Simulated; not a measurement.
# PdCo, a composed functional: a self-consistent calculation at fixed positions

Program: an electronic-structure code (development build), plane waves with its own PAW datasets. The cell is a known structure type with other elements put in, at an estimated volume. It was generated, and needn't be a real material.

## Input

Lengths are in Å, energies in eV and positions fractional. Keys for the starting density, mixing and convergence are left out.

```yaml
crystal:
  lattice:
    - [2.673289, 0.0, 0.0]
    - [0.0, 2.673289, 0.0]
    - [0.0, 0.0, 3.659754]
  atoms:
    - { symbol: Pd, position: [0.5, 0.5, 0.5] }
    - { symbol: Co, position: [0.0, 0.0, 0.0] }
kpoints:
  mp_grid: { grid: [7, 7, 5], shift: [0.5, 0.5, 0.0] }
magnetization:
  spin_polarized: false
scf:
  occupations: { method: fermi_dirac }
  lower_state_search: "off"
hamiltonian:
  pseudopotentials: { kind: paw }
  xc: { exchange: r2scan, correlation: pbe }
basis:
  ecutwfc: 500
```

## Result

- Free energy: -12115.3277 eV per cell, -6057.6638 eV per atom (its zero depends on the PAW datasets)
- Energy extrapolated to zero smearing: -12115.2426 eV per cell
- Valence electrons: 35
- k-points at the start of the run: 30
- Spin: not polarised

Electrons near each atom are the smooth valence density's integral over a sphere (radii in Å: Pd 1.40, Co 1.39). The spheres may overlap, only waves up to 11 Å⁻¹ are summed, and the values aren't ionic charges.

| Atom | Electrons |
|---|---|
| Pd 1 | 17.53 |
| Co 2 | 16.70 |

Long-wave Fourier components of the smooth valence density, as the integral over the cell of the density times exp(-iG·r), in electrons:

| h k l | d, Å | Re | Im |
|---|---|---|---|
| 0 0 1 | 3.660 | 0.44 | 0.00 |
| 0 1 0 | 2.673 | 1.28 | 0.00 |
| 1 0 0 | 2.673 | 1.28 | 0.00 |
| 0 1 1 | 2.159 | 18.4 | 0.00 |
| 0 1 -1 | 2.159 | 18.4 | 0.00 |
| 1 0 1 | 2.159 | 18.4 | 0.00 |
| 1 0 -1 | 2.159 | 18.4 | 0.00 |
| 1 1 0 | 1.890 | 15.9 | 0.00 |
| 1 -1 0 | 1.890 | 15.9 | 0.00 |
| 0 0 2 | 1.830 | 15.3 | 0.00 |
| 1 1 1 | 1.679 | 2.67 | 0.00 |
| 1 1 -1 | 1.679 | 2.67 | 0.00 |
| 1 -1 1 | 1.679 | 2.67 | 0.00 |
| 1 -1 -1 | 1.679 | 2.67 | 0.00 |

This state isn't known to be the ground state. Spin polarisation was switched off, and a magnetic state may lie much lower.
